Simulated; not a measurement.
# SiFe2V, RPBE +U with spin-orbit coupling: a self-consistent calculation at fixed positions

Program: an electronic-structure code (development build), plane waves with its own PAW datasets. The cell is strained, with displaced atoms. It was generated, and needn't be a real material.

## Input

Lengths are in Å, energies in eV and positions fractional. Keys for the starting density, mixing and convergence are left out.

```yaml
crystal:
  lattice:
    - [-0.042099, 2.801066, 2.847912]
    - [2.899447, -0.060691, 2.866505]
    - [2.884301, 2.804512, -0.045545]
  atoms:
    - { symbol: Si, position: [0.516752, 0.482279, 0.495804] }
    - { symbol: Fe, position: [0.226923, 0.277988, 0.253229], spin: 4, spin_axis: [0.71691, 0.69708, -0.01132] }
    - { symbol: Fe, position: [0.762512, 0.739558, 0.752279], spin: 4, spin_axis: [0.71691, 0.69708, -0.01132] }
    - { symbol: V, position: [0.018608, 0.011812, 0.979343], spin: 2, spin_axis: [0.71691, 0.69708, -0.01132] }
kpoints:
  mp_grid: { grid: [5, 5, 5], shift: [0.0, 0.5, 0.5] }
magnetization:
  noncollinear: true
  spin_orbit: true
scf:
  occupations: { method: fermi_dirac, width: 0.0136 }
hamiltonian:
  pseudopotentials: { kind: paw_fr }
  xc: rpbe
  hubbard:
    projectors: all-electron-ortho-atomic
    sites: [{ species: Fe, l: d, u_eff: 4.75 }]
basis:
  ecutwfc: 420
```

## Result

- Free energy: -12521.2087 eV per cell, -3130.3022 eV per atom (its zero depends on the PAW datasets)
- Energy extrapolated to zero smearing: -12521.2080 eV per cell
- Valence electrons: 49
- k-points at the start of the run: 125
- Spin: spinor wavefunctions
- Total spin moment of the cell: about (2.7, 1.1, 1.7) μB

Electrons near each atom are the smooth valence density's integral over a sphere (radii in Å: Si 1.40, Fe 1.40, V 1.40). The spheres may overlap, only waves up to 11 Å⁻¹ are summed, and the values aren't ionic charges. The spin moments are the program's own, under a smooth weight round each atom that overlaps its neighbours', so an atom can show some of a neighbour's spin and they needn't add up to the total.

| Atom | Electrons | Spin moment (x, y, z), μB |
|---|---|---|
| Si 1 | 3.85 | 0.00, 0.00, 0.00 |
| Fe 2 | 16.13 | 1.84, 0.77, 1.18 |
| Fe 3 | 16.10 | 1.85, 0.78, 1.19 |
| V 4 | 12.63 | -0.96, -0.40, -0.61 |

Eigenvalues of the Hubbard occupation matrices (spin and orbital together):

- Fe 2 3d: 0.13 0.15 0.19 0.82 0.83 0.91 0.92 0.94 0.97 0.97
- Fe 3 3d: 0.13 0.14 0.20 0.82 0.82 0.91 0.92 0.93 0.97 0.97

Long-wave Fourier components of the smooth valence density, as the integral over the cell of the density times exp(-iG·r), in electrons:

| h k l | d, Å | Re | Im |
|---|---|---|---|
| 0 1 0 | 3.356 | 4.63 | -0.69 |
| 0 0 1 | 3.332 | 7.43 | 1.15 |
| 1 0 0 | 3.326 | 10.2 | -0.81 |
| 1 1 1 | 3.262 | 7.79 | -0.61 |
| 0 1 1 | 2.912 | -13.2 | 2.25 |
| 1 1 0 | 2.879 | -13.5 | -1.07 |
| 1 0 1 | 2.832 | -13.1 | -0.33 |
| 1 0 -1 | 2.058 | 22.9 | -0.58 |
| 1 -1 0 | 2.051 | 22.6 | 1.23 |
| 0 1 -1 | 2.042 | 22.8 | -1.81 |
| 1 2 1 | 2.038 | 22.7 | -2.38 |
| 1 1 2 | 2.010 | 22.5 | -0.56 |
| 2 1 1 | 1.997 | 22.2 | -1.10 |
| 1 -1 -1 | 1.761 | 1.49 | -1.22 |

This state isn't known to be the ground state.
